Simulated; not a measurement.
# Yb2Ru2Re4, PBE: a self-consistent calculation at fixed positions

Program: an electronic-structure code (development build), plane waves with its own PAW datasets. The cell is a known structure type with other elements put in, at an estimated volume. It was generated, and needn't be a real material.

## Input

Lengths are in Å, energies in eV and positions fractional. Keys for the starting density, mixing and convergence are left out.

```yaml
crystal:
  lattice:
    - [4.13158742, 0.0, 0.0]
    - [2.06579371, -5.05634231, 0.0]
    - [0.0, 0.0, -6.97835546]
  atoms:
    - { symbol: Yb, position: [0.4359, 0.1282, 0.75] }
    - { symbol: Yb, position: [0.5641, 0.8718, 0.25] }
    - { symbol: Ru, position: [0.7144, 0.5712, 0.75] }
    - { symbol: Ru, position: [0.2856, 0.4288, 0.25] }
    - { symbol: Re, position: [0.151, 0.698, 0.946] }
    - { symbol: Re, position: [0.849, 0.302, 0.446] }
    - { symbol: Re, position: [0.849, 0.302, 0.054] }
    - { symbol: Re, position: [0.151, 0.698, 0.554] }
kpoints:
  mp_grid: { grid: [5, 4, 3], shift: [0.5, 0.5, 0.0] }
magnetization:
  spin_polarized: true
  magnetic_field: 42.49
scf:
  occupations: { method: fermi_dirac }
hamiltonian:
  pseudopotentials: { kind: paw }
  xc: pbe
basis:
  ecutwfc: 420
```

## Result

- Free energy: -82817.1062 eV per cell, -10352.1383 eV per atom (its zero depends on the PAW datasets)
- Energy extrapolated to zero smearing: -82816.8997 eV per cell
- Valence electrons: 140
- k-points at the start of the run: 20
- Spin: collinear
- Total spin moment of the cell: about 0.1 μB

Electrons near each atom are the smooth valence density's integral over a sphere (radii in Å: Yb 1.40, Ru 1.40, Re 1.40). The spheres may overlap, only waves up to 11 Å⁻¹ are summed, and the values aren't ionic charges. The spin moments are the program's own, from other spheres that don't overlap.

| Atom | Electrons | Spin moment, μB |
|---|---|---|
| Yb 1 | 22.16 | 0.01 |
| Yb 2 | 22.16 | 0.01 |
| Ru 3 | 15.67 | 0.00 |
| Ru 4 | 15.67 | 0.00 |
| Re 5 | 13.69 | 0.00 |
| Re 6 | 13.69 | 0.00 |
| Re 7 | 13.69 | 0.00 |
| Re 8 | 13.69 | 0.00 |

Long-wave Fourier components of the smooth valence density, as its integral over the cell times exp(-iG·r), in electrons:

| h k l | d, Å | Re | Im |
|---|---|---|---|
| 0 1 0 | 5.056 | -10.7 | 0.00 |
| 0 1 1 | 4.095 | 3.70 | 0.00 |
| 0 1 -1 | 4.095 | -3.70 | 0.00 |
| 1 0 0 | 3.825 | -15.6 | 0.00 |
| 1 1 0 | 3.825 | -15.6 | 0.00 |
| 0 0 2 | 3.489 | -27.9 | 0.00 |
| 1 0 1 | 3.354 | 2.95 | 0.00 |
| 1 0 -1 | 3.354 | -2.95 | 0.00 |
| 1 1 1 | 3.354 | -2.96 | 0.00 |
| 1 1 -1 | 3.354 | 2.96 | 0.00 |
| 0 1 2 | 2.872 | -13.3 | 0.00 |
| 0 1 -2 | 2.872 | -13.3 | 0.00 |
| 1 2 0 | 2.612 | -26.8 | 0.00 |
| 1 -1 0 | 2.612 | -26.8 | 0.00 |

This state isn't known to be the ground state.
